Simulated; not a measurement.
# P8V2, PBE: a self-consistent calculation at fixed positions

Program: an electronic-structure code (development build), plane waves with its own PAW datasets. The cell is strained, with displaced atoms. It was generated, and needn't be a real material.

## Input

Lengths are in Å, energies in eV and positions fractional. Keys for the starting density, mixing and convergence are left out.

```yaml
crystal:
  lattice:
    - [5.203896, -0.013727, -0.008599]
    - [2.616299, -5.47507, -0.016592]
    - [2.081427, -0.017748, -5.417507]
  atoms:
    - { symbol: P, position: [0.513335, 0.535156, 0.808008] }
    - { symbol: P, position: [0.955548, 0.5665, 0.664221] }
    - { symbol: P, position: [0.498636, 0.466026, 0.196502] }
    - { symbol: P, position: [0.038674, 0.448113, 0.298804] }
    - { symbol: V, position: [0.053536, 0.873136, 0.741485] }
    - { symbol: V, position: [0.945352, 0.1333, 0.263719] }
    - { symbol: P, position: [0.371893, 0.845182, 0.333132] }
    - { symbol: P, position: [0.829, 0.814465, 0.156599] }
    - { symbol: P, position: [0.626225, 0.184237, 0.681512] }
    - { symbol: P, position: [0.196801, 0.186319, 0.825616] }
kpoints:
  mp_grid: { grid: [4, 4, 4], shift: [0.5, 0.0, 0.0] }
magnetization:
  spin_polarized: false
scf:
  occupations: { method: gaussian, width: 0.0961 }
  lower_state_search: "off"
hamiltonian:
  pseudopotentials: { kind: paw }
  xc: pbe
basis:
  ecutwfc: 420
```

## Result

- Free energy: -11873.1426 eV per cell, -1187.3143 eV per atom (its zero depends on the PAW datasets)
- Energy extrapolated to zero smearing: -11873.1321 eV per cell
- Valence electrons: 66
- k-points at the start of the run: 32
- Spin: not polarised

Electrons near each atom are the smooth valence density's integral over a sphere (radii in Å: P 1.39, V 1.40). The spheres may overlap, only waves up to 11 Å⁻¹ are summed, and the values aren't ionic charges.

| Atom | Electrons |
|---|---|
| P 1 | 5.01 |
| P 2 | 4.98 |
| P 3 | 4.84 |
| P 4 | 5.09 |
| V 5 | 12.73 |
| V 6 | 12.73 |
| P 7 | 4.96 |
| P 8 | 4.96 |
| P 9 | 5.16 |
| P 10 | 4.85 |

Long-wave Fourier components of the smooth valence density, as its integral over the cell times exp(-iG·r), in electrons:

| h k l | d, Å | Re | Im |
|---|---|---|---|
| 0 1 0 | 5.468 | 7.92 | -0.31 |
| 0 0 1 | 5.414 | -1.69 | 0.00 |
| 1 1 0 | 4.442 | 15.9 | -0.18 |
| 1 0 0 | 4.432 | 17.6 | 0.19 |
| 1 1 1 | 4.180 | -9.57 | 1.04 |
| 1 0 1 | 4.160 | 3.44 | -0.52 |
| 0 1 1 | 3.856 | -9.61 | 0.51 |
| 0 1 -1 | 3.839 | 7.91 | -0.23 |
| 1 0 -1 | 2.984 | -6.93 | 0.45 |
| 1 1 -1 | 2.983 | 7.82 | 0.11 |
| 1 2 0 | 2.920 | 4.41 | -0.54 |
| 1 -1 0 | 2.910 | 7.12 | -0.72 |
| 1 2 1 | 2.845 | -22.2 | 1.51 |
| 1 -1 1 | 2.826 | 20.8 | 0.62 |

This state isn't known to be the ground state.
